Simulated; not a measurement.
# MgBr2, a composed functional: a self-consistent calculation at fixed positions

Program: an electronic-structure code (development build), plane waves with its own PAW datasets. The cell is strained, with displaced atoms. It was generated, and needn't be a real material.

## Input

Lengths are in Å, energies in eV and positions fractional. Keys for the starting density, mixing and convergence are left out.

```yaml
crystal:
  lattice:
    - [3.700127, -0.027951, 0.011526]
    - [-1.87427, 3.214909, -0.027264]
    - [0.018938, -0.040793, 6.104342]
  atoms:
    - { symbol: Mg, position: [0.001632, 0.981816, 0.993249] }
    - { symbol: Br, position: [0.333342, 0.655287, 0.259505] }
    - { symbol: Br, position: [0.670993, 0.33461, 0.742044] }
kpoints:
  mp_grid: { grid: [6, 6, 3], shift: [0.0, 0.5, 0.0] }
magnetization:
  spin_polarized: false
scf:
  occupations: { method: fermi_dirac }
  lower_state_search: "off"
hamiltonian:
  pseudopotentials: { kind: paw }
  xc: { exchange: { rpw86: 0.41, slater: 0.59 }, correlation: pbe }
basis:
  ecutwfc: 420
```

## Result

- Free energy: -7354.3334 eV per cell, -2451.4445 eV per atom (its zero depends on the PAW datasets)
- Energy extrapolated to zero smearing: -7354.3334 eV per cell
- Valence electrons: 24
- k-points at the start of the run: 54
- Spin: not polarised

Electrons near each atom are the smooth valence density's integral over a sphere (radii in Å: Mg 1.40, Br 1.40). The spheres may overlap, only waves up to 11 Å⁻¹ are summed, and the values aren't ionic charges.

| Atom | Electrons |
|---|---|
| Mg 1 | 9.00 |
| Br 2 | 6.10 |
| Br 3 | 6.12 |

Long-wave Fourier components of the smooth valence density, as its integral over the cell times exp(-iG·r), in electrons:

| h k l | d, Å | Re | Im |
|---|---|---|---|
| 0 0 1 | 6.104 | 8.21 | 0.36 |
| 1 -1 0 | 3.224 | 4.13 | -0.77 |
| 0 1 0 | 3.200 | 3.77 | 0.72 |
| 1 0 0 | 3.183 | 4.13 | -0.03 |
| 0 0 2 | 3.052 | 1.20 | 0.67 |
| 1 -1 1 | 2.865 | 11.6 | -0.81 |
| 0 1 -1 | 2.850 | 2.62 | 0.35 |
| 1 -1 -1 | 2.837 | 2.39 | -0.98 |
| 1 0 -1 | 2.824 | 11.4 | -0.40 |
| 1 0 1 | 2.820 | 2.56 | 0.30 |
| 0 1 1 | 2.819 | 11.1 | 1.19 |
| 1 -1 2 | 2.230 | 7.18 | -0.29 |
| 0 1 -2 | 2.224 | 7.60 | 0.25 |
| 1 0 -2 | 2.204 | 7.09 | -0.59 |

This state isn't known to be the ground state.
